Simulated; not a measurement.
# Zn2Al4O8, a composed functional: a self-consistent calculation at fixed positions

Program: an electronic-structure code (development build), plane waves with its own PAW datasets. The cell matches entry 9006203 of the Crystallography Open Database, at 0.991 times its volume per atom.

## Input

Lengths are in Å, energies in eV and positions fractional. Keys for the starting density, mixing and convergence are left out.

```yaml
crystal:
  lattice:
    - [0.0, 4.031699, 4.031699]
    - [4.031699, 0.0, 4.031699]
    - [4.031699, 4.031699, 0.0]
  atoms:
    - { symbol: Zn, position: [0.125, 0.125, 0.125] }
    - { symbol: Zn, position: [0.875, 0.875, 0.875] }
    - { symbol: Al, position: [0.5, 0.5, 0.5] }
    - { symbol: Al, position: [0.0, 0.5, 0.5] }
    - { symbol: Al, position: [0.5, 0.5, 0.0] }
    - { symbol: Al, position: [0.5, 0.0, 0.5] }
    - { symbol: O, position: [0.2636, 0.2636, 0.2636] }
    - { symbol: O, position: [0.2908, 0.7364, 0.7364] }
    - { symbol: O, position: [0.2636, 0.2636, 0.7092] }
    - { symbol: O, position: [0.7364, 0.2908, 0.7364] }
    - { symbol: O, position: [0.7092, 0.2636, 0.2636] }
    - { symbol: O, position: [0.7364, 0.7364, 0.7364] }
    - { symbol: O, position: [0.2636, 0.7092, 0.2636] }
    - { symbol: O, position: [0.7364, 0.7364, 0.2908] }
kpoints:
  mp_grid: { grid: [4, 4, 4], shift: [0.0, 0.0, 0.0] }
magnetization:
  spin_polarized: false
scf:
  occupations: { method: fermi_dirac }
  lower_state_search: "off"
hamiltonian:
  pseudopotentials: { kind: paw }
  xc: { exchange: r2scan, correlation: pbesol }
basis:
  ecutwfc: 500
```

## Result

- Free energy: -13411.4765 eV per cell, -957.9626 eV per atom (its zero depends on the PAW datasets)
- Energy extrapolated to zero smearing: -13411.4765 eV per cell
- Valence electrons: 84
- k-points at the start of the run: 8
- Spin: not polarised

Electrons near each atom are the smooth valence density's integral over a sphere (radii in Å: Zn 1.40, Al 1.40, O 0.95). The spheres may overlap, only waves up to 11 Å⁻¹ are summed, and the values aren't ionic charges.

| Atom | Electrons |
|---|---|
| Zn 1 | 11.94 |
| Zn 2 | 11.94 |
| Al 3 | 3.82 |
| Al 4 | 3.82 |
| Al 5 | 3.82 |
| Al 6 | 3.82 |
| O 7 | 5.93 |
| O 8 | 5.93 |
| O 9 | 5.93 |
| O 10 | 5.93 |
| O 11 | 5.93 |
| O 12 | 5.93 |
| O 13 | 5.93 |
| O 14 | 5.93 |

Long-wave Fourier components of the smooth valence density, as its integral over the cell times exp(-iG·r), in electrons:

| h k l | d, Å | Re | Im |
|---|---|---|---|
| 0 0 1 | 4.655 | 5.87 | 0.00 |
| 0 1 0 | 4.655 | 5.87 | 0.00 |
| 1 0 0 | 4.655 | 5.87 | 0.00 |
| 1 1 1 | 4.655 | -5.87 | 0.00 |
| 0 1 -1 | 2.851 | 17.4 | 0.00 |
| 1 0 -1 | 2.851 | 17.4 | 0.00 |
| 1 1 2 | 2.851 | -17.4 | 0.00 |
| 1 2 1 | 2.851 | -17.4 | 0.00 |
| 1 -1 0 | 2.851 | 17.4 | 0.00 |
| 2 1 1 | 2.851 | -17.4 | 0.00 |
| 0 1 2 | 2.431 | -9.39 | 0.00 |
| 0 2 1 | 2.431 | -9.39 | 0.00 |
| 1 0 2 | 2.431 | -9.39 | 0.00 |
| 1 1 -1 | 2.431 | 9.39 | 0.00 |

This state isn't known to be the ground state.
